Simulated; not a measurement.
# KZrSr2, a composed functional: a self-consistent calculation at fixed positions

Program: an electronic-structure code (development build), plane waves with its own PAW datasets. The cell is a known structure type with other elements put in, at an estimated volume. It was generated, and needn't be a real material.

## Input

Lengths are in Å, energies in eV and positions fractional. Keys for the starting density, mixing and convergence are left out.

```yaml
crystal:
  lattice:
    - [2.106856, 3.649179, 0.0]
    - [-2.106856, 3.649179, 0.0]
    - [-2.106856, 1.21639, 7.690587]
  atoms:
    - { symbol: K, position: [0.0, 0.0, 0.0] }
    - { symbol: Zr, position: [0.5, 0.0, 0.5] }
    - { symbol: Sr, position: [0.23407, 0.53186, 0.70221] }
    - { symbol: Sr, position: [0.76593, 0.46814, 0.29779] }
kpoints:
  mp_grid: { grid: [5, 5, 3], shift: [0.0, 0.5, 0.5] }
magnetization:
  spin_polarized: false
scf:
  occupations: { method: fermi_dirac }
  lower_state_search: "off"
hamiltonian:
  pseudopotentials: { kind: paw }
  xc: { exchange: { rpbe: 0.32, pbe: 0.68 }, correlation: lyp }
basis:
  ecutwfc: 420
```

## Result

- Free energy: -12810.2323 eV per cell, -3202.5581 eV per atom (its zero depends on the PAW datasets)
- Energy extrapolated to zero smearing: -12810.1540 eV per cell
- Valence electrons: 41
- k-points at the start of the run: 24
- Spin: not polarised

Electrons near each atom are the smooth valence density's integral over a sphere (radii in Å: K 1.40, Zr 1.40, Sr 1.40). The spheres may overlap, only waves up to 11 Å⁻¹ are summed, and the values aren't ionic charges.

| Atom | Electrons |
|---|---|
| K 1 | 7.94 |
| Zr 2 | 10.31 |
| Sr 3 | 8.32 |
| Sr 4 | 8.32 |

Long-wave Fourier components of the smooth valence density, as its integral over the cell times exp(-iG·r), in electrons:

| h k l | d, Å | Re | Im |
|---|---|---|---|
| 0 0 1 | 7.691 | -7.86 | 0.00 |
| 0 0 2 | 3.845 | 3.75 | 0.00 |
| 1 1 0 | 3.604 | -0.32 | 0.00 |
| 0 1 1 | 3.604 | -0.32 | 0.00 |
| 1 0 0 | 3.604 | -0.32 | 0.00 |
| 0 1 0 | 3.479 | 1.99 | 0.00 |
| 1 0 -1 | 3.479 | 2.00 | 0.00 |
| 1 1 1 | 3.479 | 2.00 | 0.00 |
| 0 1 2 | 3.084 | 19.8 | 0.00 |
| 1 0 1 | 3.084 | 19.8 | 0.00 |
| 1 1 -1 | 3.084 | 19.8 | 0.00 |
| 0 1 -1 | 2.862 | 3.45 | 0.00 |
| 1 0 -2 | 2.862 | 3.45 | 0.00 |
| 1 1 2 | 2.862 | 3.45 | 0.00 |

This state isn't known to be the ground state.
